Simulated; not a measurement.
# P2Cs2Hf2, PBE0: a self-consistent calculation at fixed positions

Program: an electronic-structure code (development build), plane waves with its own PAW datasets. The cell is a known structure type with other elements put in, at an estimated volume. It was generated, and needn't be a real material.

## Input

Lengths are in Å, energies in eV and positions fractional. Keys for the starting density, mixing and convergence are left out.

```yaml
crystal:
  lattice:
    - [4.423427, 0.0, 0.0]
    - [0.0, 4.423427, 0.0]
    - [0.0, 0.0, 9.029785]
  atoms:
    - { symbol: P, position: [0.0, 0.5, 0.15] }
    - { symbol: P, position: [0.5, 0.0, 0.85] }
    - { symbol: Cs, position: [0.0, 0.5, 0.655] }
    - { symbol: Cs, position: [0.5, 0.0, 0.345] }
    - { symbol: Hf, position: [0.0, 0.0, 0.0] }
    - { symbol: Hf, position: [0.5, 0.5, 0.0] }
kpoints:
  mp_grid: { grid: [3, 3, 1], shift: [0, 0, 0] }
magnetization:
  spin_polarized: false
scf:
  occupations: { method: fermi_dirac }
hamiltonian:
  pseudopotentials: { kind: paw }
  xc: pbe0
basis:
  ecutwfc: 420
```

## Result

The hybrid ran on the mesh above. Its free energy and density were then corrected to a 4×4×2 mesh, by adding the change that a PBE run showed between the two meshes.

- Free energy: -44303.8307 eV per cell, -7383.9718 eV per atom (its zero depends on the PAW datasets)
- Valence electrons: 80
- k-points at the start of the run: 3
- Spin: not polarised

Electrons near each atom are the smooth valence density's integral over a sphere (radii in Å: P 1.39, Cs 1.40, Hf 1.40). The spheres may overlap, only waves up to 11 Å⁻¹ are summed, and the values aren't ionic charges.

| Atom | Electrons |
|---|---|
| P 1 | 4.78 |
| P 2 | 4.78 |
| Cs 3 | 6.72 |
| Cs 4 | 6.72 |
| Hf 5 | 24.08 |
| Hf 6 | 24.08 |

Long-wave Fourier components of the smooth valence density, as its integral over the cell times exp(-iG·r), in electrons:

| h k l | d, Å | Re | Im |
|---|---|---|---|
| 0 0 1 | 9.030 | 46.0 | 0.00 |
| 0 0 2 | 4.515 | 36.6 | 0.00 |
| 0 1 1 | 3.972 | 0.00 | -2.90 |
| 0 1 -1 | 3.972 | 0.00 | 2.90 |
| 1 0 1 | 3.972 | 0.00 | 2.90 |
| 1 0 -1 | 3.972 | 0.00 | -2.90 |
| 0 1 2 | 3.160 | 0.00 | 9.87 |
| 0 1 -2 | 3.160 | 0.00 | -9.87 |
| 1 0 2 | 3.160 | 0.00 | -9.87 |
| 1 0 -2 | 3.160 | 0.00 | 9.87 |
| 1 1 0 | 3.128 | 24.8 | 0.00 |
| 1 -1 0 | 3.128 | 24.8 | 0.00 |
| 0 0 3 | 3.010 | 37.4 | 0.00 |
| 1 1 1 | 2.955 | 35.6 | 0.00 |

This state isn't known to be the ground state.
